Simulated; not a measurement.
# CeAs, a composed functional: a self-consistent calculation at fixed positions

Program: an electronic-structure code (development build), plane waves with its own PAW datasets. The cell is a known structure type with other elements put in, at an estimated volume. It was generated, and needn't be a real material.

## Input

Lengths are in Å, energies in eV and positions fractional. Keys for the starting density, mixing and convergence are left out.

```yaml
crystal:
  lattice:
    - [0.0, 3.006224, 3.006224]
    - [3.006224, 0.0, 3.006224]
    - [3.006224, 3.006224, 0.0]
  atoms:
    - { symbol: Ce, position: [0.0, 0.0, 0.0], spin: 1.0 }
    - { symbol: As, position: [0.5, 0.5, 0.5] }
kpoints:
  mp_grid: { grid: [5, 5, 5], shift: [0, 0, 0] }
magnetization:
  spin_polarized: true
scf:
  occupations: { method: fermi_dirac }
hamiltonian:
  pseudopotentials: { kind: paw }
  xc:
    exchange: pbe
    correlation: pbe
    exx: { coeff: 0.276, omega: 0.313 }
basis:
  ecutwfc: 420
```

## Result

- Free energy: -11440.2702 eV per cell, -5720.1351 eV per atom (its zero depends on the PAW datasets)
- Energy extrapolated to zero smearing: -11440.2643 eV per cell
- Valence electrons: 27
- k-points at the start of the run: 10
- Spin: collinear
- Total spin moment of the cell: about 1.0 μB

Electrons near each atom are the smooth valence density's integral over a sphere (radii in Å: Ce 1.40, As 1.40). The spheres may overlap, only waves up to 11 Å⁻¹ are summed, and the values aren't ionic charges. The spin moments are the program's own, from other spheres that don't overlap.

| Atom | Electrons | Spin moment, μB |
|---|---|---|
| Ce 1 | 9.28 | 0.99 |
| As 2 | 14.27 | -0.02 |

Long-wave Fourier components of the smooth valence density, as its integral over the cell times exp(-iG·r), in electrons:

| h k l | d, Å | Re | Im |
|---|---|---|---|
| 0 0 1 | 3.471 | -5.43 | 0.00 |
| 0 1 0 | 3.471 | -5.43 | 0.00 |
| 1 0 0 | 3.471 | -5.43 | 0.00 |
| 1 1 1 | 3.471 | -5.43 | 0.00 |
| 0 1 1 | 3.006 | 14.7 | 0.00 |
| 1 0 1 | 3.006 | 14.7 | 0.00 |
| 1 1 0 | 3.006 | 14.7 | 0.00 |
| 0 1 -1 | 2.126 | 9.54 | 0.00 |
| 1 0 -1 | 2.126 | 9.54 | 0.00 |
| 1 1 2 | 2.126 | 9.54 | 0.00 |
| 1 2 1 | 2.126 | 9.54 | 0.00 |
| 1 -1 0 | 2.126 | 9.54 | 0.00 |
| 2 1 1 | 2.126 | 9.54 | 0.00 |
| 0 1 2 | 1.813 | -5.43 | 0.00 |

This state isn't known to be the ground state. An open f shell has many self-consistent states, and a run often ends in a higher one.
